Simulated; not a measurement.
# CsHgF3, a composed functional: a self-consistent calculation at fixed positions

Program: an electronic-structure code (development build), plane waves with its own PAW datasets. The cell is a slab in vacuum. It was generated, and needn't be a real material.

## Input

Lengths are in Å, energies in eV and positions fractional. Keys for the starting density, mixing and convergence are left out.

```yaml
crystal:
  lattice:
    - [4.508719, 0.0, 0.0]
    - [0.005203, 4.490705, 0.0]
    - [0.0, 0.0, 14.570249]
  atoms:
    - { symbol: Cs, position: [0.954727, 0.010669, 0.072808] }
    - { symbol: Hg, position: [0.500563, 0.483225, 0.22852] }
    - { symbol: F, position: [0.036885, 0.545913, 0.229341] }
    - { symbol: F, position: [0.523802, 0.003906, 0.232783] }
    - { symbol: F, position: [0.515572, 0.502371, 0.076912] }
kpoints:
  mp_grid: { grid: [4, 4, 1], shift: [0.5, 0.0, 0.0] }
magnetization:
  spin_polarized: false
scf:
  occupations: { method: gaussian, width: 0.0616 }
  lower_state_search: "off"
hamiltonian:
  pseudopotentials: { kind: paw }
  xc: { exchange: { rpbe: 0.64, b88: 0.36 }, correlation: lda }
basis:
  ecutwfc: 420
```

## Result

- Free energy: -22140.9697 eV per cell, -4428.1939 eV per atom (its zero depends on the PAW datasets)
- Energy extrapolated to zero smearing: -22140.9697 eV per cell
- Valence electrons: 50
- k-points at the start of the run: 8
- Spin: not polarised

Electrons near each atom are the smooth valence density's integral over a sphere (radii in Å: Cs 1.40, Hg 1.40, F 0.96). The spheres may overlap, only waves up to 11 Å⁻¹ are summed, and the values aren't ionic charges.

| Atom | Electrons |
|---|---|
| Cs 1 | 6.71 |
| Hg 2 | 18.45 |
| F 3 | 6.69 |
| F 4 | 6.69 |
| F 5 | 6.69 |

Long-wave Fourier components of the smooth valence density, as its integral over the cell times exp(-iG·r), in electrons:

| h k l | d, Å | Re | Im |
|---|---|---|---|
| 0 0 1 | 14.570 | 18.0 | -40.2 |
| 0 0 2 | 7.285 | -22.4 | -19.4 |
| 0 0 3 | 4.857 | -8.91 | 15.0 |
| 1 0 0 | 4.509 | -17.2 | 1.66 |
| 0 1 0 | 4.491 | -16.6 | -0.24 |
| 1 0 1 | 4.307 | -2.80 | 18.0 |
| 1 0 -1 | 4.307 | -3.74 | -14.5 |
| 0 1 1 | 4.292 | -3.43 | 15.4 |
| 0 1 -1 | 4.292 | -3.28 | -15.9 |
| 1 0 2 | 3.834 | 14.7 | 6.87 |
| 1 0 -2 | 3.834 | 12.0 | -3.83 |
| 0 1 2 | 3.823 | 12.7 | 5.47 |
| 0 1 -2 | 3.823 | 13.0 | -5.85 |
| 0 0 4 | 3.643 | 19.8 | 2.97 |

This state isn't known to be the ground state.
